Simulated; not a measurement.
# Ge4P2Br, a composed functional: a self-consistent calculation at fixed positions

Program: an electronic-structure code (development build), plane waves with its own PAW datasets. The cell is a crystal's, with a point defect. It was generated, and needn't be a real material.

## Input

Lengths are in Å, energies in eV and positions fractional. Keys for the starting density, mixing and convergence are left out.

```yaml
crystal:
  lattice:
    - [-0.004761, 4.23776, 0.001099]
    - [4.212593, -0.004761, 0.007643]
    - [2.091043, 2.114649, -7.047495]
  atoms:
    - { symbol: Ge, position: [0.38358, 0.407324, 0.175794] }
    - { symbol: Ge, position: [0.170048, 0.683294, 0.653265] }
    - { symbol: Ge, position: [0.320188, 0.847086, 0.327732] }
    - { symbol: Ge, position: [0.594685, 0.610285, 0.81434] }
    - { symbol: P, position: [0.031145, 0.994522, 0.998387] }
    - { symbol: P, position: [0.756773, 0.27541, 0.507713] }
    - { symbol: Br, position: [0.517521, 0.025593, 0.967742] }
kpoints:
  mp_grid: { grid: [5, 5, 3], shift: [0.0, 0.5, 0.5] }
magnetization:
  spin_polarized: false
scf:
  occupations: { method: gaussian, width: 0.2598 }
  lower_state_search: "off"
hamiltonian:
  pseudopotentials: { kind: paw }
  xc: { exchange: r2scan, correlation: pbesol }
basis:
  ecutwfc: 500
```

## Result

- Free energy: -21544.1384 eV per cell, -3077.7341 eV per atom (its zero depends on the PAW datasets)
- Energy extrapolated to zero smearing: -21544.0989 eV per cell
- Valence electrons: 73
- k-points at the start of the run: 38
- Spin: not polarised

Electrons near each atom are the smooth valence density's integral over a sphere (radii in Å: Ge 1.40, P 1.39, Br 1.40). The spheres may overlap, only waves up to 11 Å⁻¹ are summed, and the values aren't ionic charges.

| Atom | Electrons |
|---|---|
| Ge 1 | 13.18 |
| Ge 2 | 13.05 |
| Ge 3 | 13.19 |
| Ge 4 | 13.35 |
| P 5 | 5.09 |
| P 6 | 4.15 |
| Br 7 | 7.19 |

Long-wave Fourier components of the smooth valence density, as its integral over the cell times exp(-iG·r), in electrons:

| h k l | d, Å | Re | Im |
|---|---|---|---|
| 0 0 1 | 7.052 | 3.17 | 0.94 |
| 1 0 0 | 4.059 | -18.0 | -18.2 |
| 1 0 1 | 4.058 | -22.9 | 13.1 |
| 0 1 0 | 4.040 | -9.51 | 16.8 |
| 0 1 1 | 4.032 | -12.6 | -15.8 |
| 0 0 2 | 3.526 | -15.0 | -0.78 |
| 1 0 -1 | 3.148 | 3.69 | 0.23 |
| 1 0 2 | 3.147 | 0.10 | 0.79 |
| 0 1 -1 | 3.143 | 8.82 | -0.07 |
| 0 1 2 | 3.132 | 5.56 | -0.27 |
| 1 -1 0 | 2.991 | -2.76 | -0.81 |
| 1 1 1 | 2.984 | -2.96 | 1.27 |
| 1 -1 1 | 2.756 | 17.3 | 2.09 |
| 1 -1 -1 | 2.751 | 18.0 | 1.58 |

This state isn't known to be the ground state.
